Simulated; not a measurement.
# MnO3La, PBE: a self-consistent calculation at fixed positions

Program: an electronic-structure code (development build), plane waves with its own PAW datasets. The cell is a known structure type with other elements put in, at an estimated volume. It was generated, and needn't be a real material.

## Input

Lengths are in Å, energies in eV and positions fractional. Keys for the starting density, mixing and convergence are left out.

```yaml
crystal:
  lattice:
    - [4.02873605, 0.0, 0.0]
    - [0.0, 4.02873605, 0.0]
    - [0.0, 0.0, 4.02873605]
  atoms:
    - { symbol: Mn, position: [0.0, 0.0, 0.0], spin: 4.0 }
    - { symbol: O, position: [0.5, 0.0, 0.0] }
    - { symbol: O, position: [0.0, 0.5, 0.0] }
    - { symbol: O, position: [0.0, 0.0, 0.5] }
    - { symbol: La, position: [0.5, 0.5, 0.5] }
kpoints:
  mp_grid: { grid: [5, 5, 5], shift: [0.0, 0.0, 0.0] }
magnetization:
  spin_polarized: true
scf:
  occupations: { method: fermi_dirac, width: 0.0314 }
hamiltonian:
  pseudopotentials: { kind: paw }
  xc: pbe
basis:
  ecutwfc: 420
```

## Result

- Free energy: -11856.4160 eV per cell, -2371.2832 eV per atom (its zero depends on the PAW datasets)
- Energy extrapolated to zero smearing: -11856.4154 eV per cell
- Valence electrons: 44
- k-points at the start of the run: 10
- Spin: collinear
- Total spin moment of the cell: about 4.0 μB

Electrons near each atom are the smooth valence density's integral over a sphere (radii in Å: Mn 1.40, O 0.95, La 1.40). The spheres may overlap, only waves up to 11 Å⁻¹ are summed, and the values aren't ionic charges. The spin moments are the program's own, from other spheres that don't overlap.

| Atom | Electrons | Spin moment, μB |
|---|---|---|
| Mn 1 | 14.94 | 3.31 |
| O 2 | 5.65 | 0.06 |
| O 3 | 5.65 | 0.06 |
| O 4 | 5.65 | 0.06 |
| La 5 | 8.00 | 0.02 |

Long-wave Fourier components of the smooth valence density, as its integral over the cell times exp(-iG·r), in electrons:

| h k l | d, Å | Re | Im |
|---|---|---|---|
| 0 0 1 | 4.029 | 11.1 | 0.00 |
| 0 1 0 | 4.029 | 11.1 | 0.00 |
| 1 0 0 | 4.029 | 11.1 | 0.00 |
| 0 1 1 | 2.849 | 9.21 | 0.00 |
| 0 1 -1 | 2.849 | 9.21 | 0.00 |
| 1 0 1 | 2.849 | 9.21 | 0.00 |
| 1 0 -1 | 2.849 | 9.21 | 0.00 |
| 1 1 0 | 2.849 | 9.21 | 0.00 |
| 1 -1 0 | 2.849 | 9.21 | 0.00 |
| 1 1 1 | 2.326 | -4.65 | 0.00 |
| 1 1 -1 | 2.326 | -4.65 | 0.00 |
| 1 -1 1 | 2.326 | -4.65 | 0.00 |
| 1 -1 -1 | 2.326 | -4.65 | 0.00 |
| 0 0 2 | 2.014 | 18.1 | 0.00 |

This state isn't known to be the ground state.
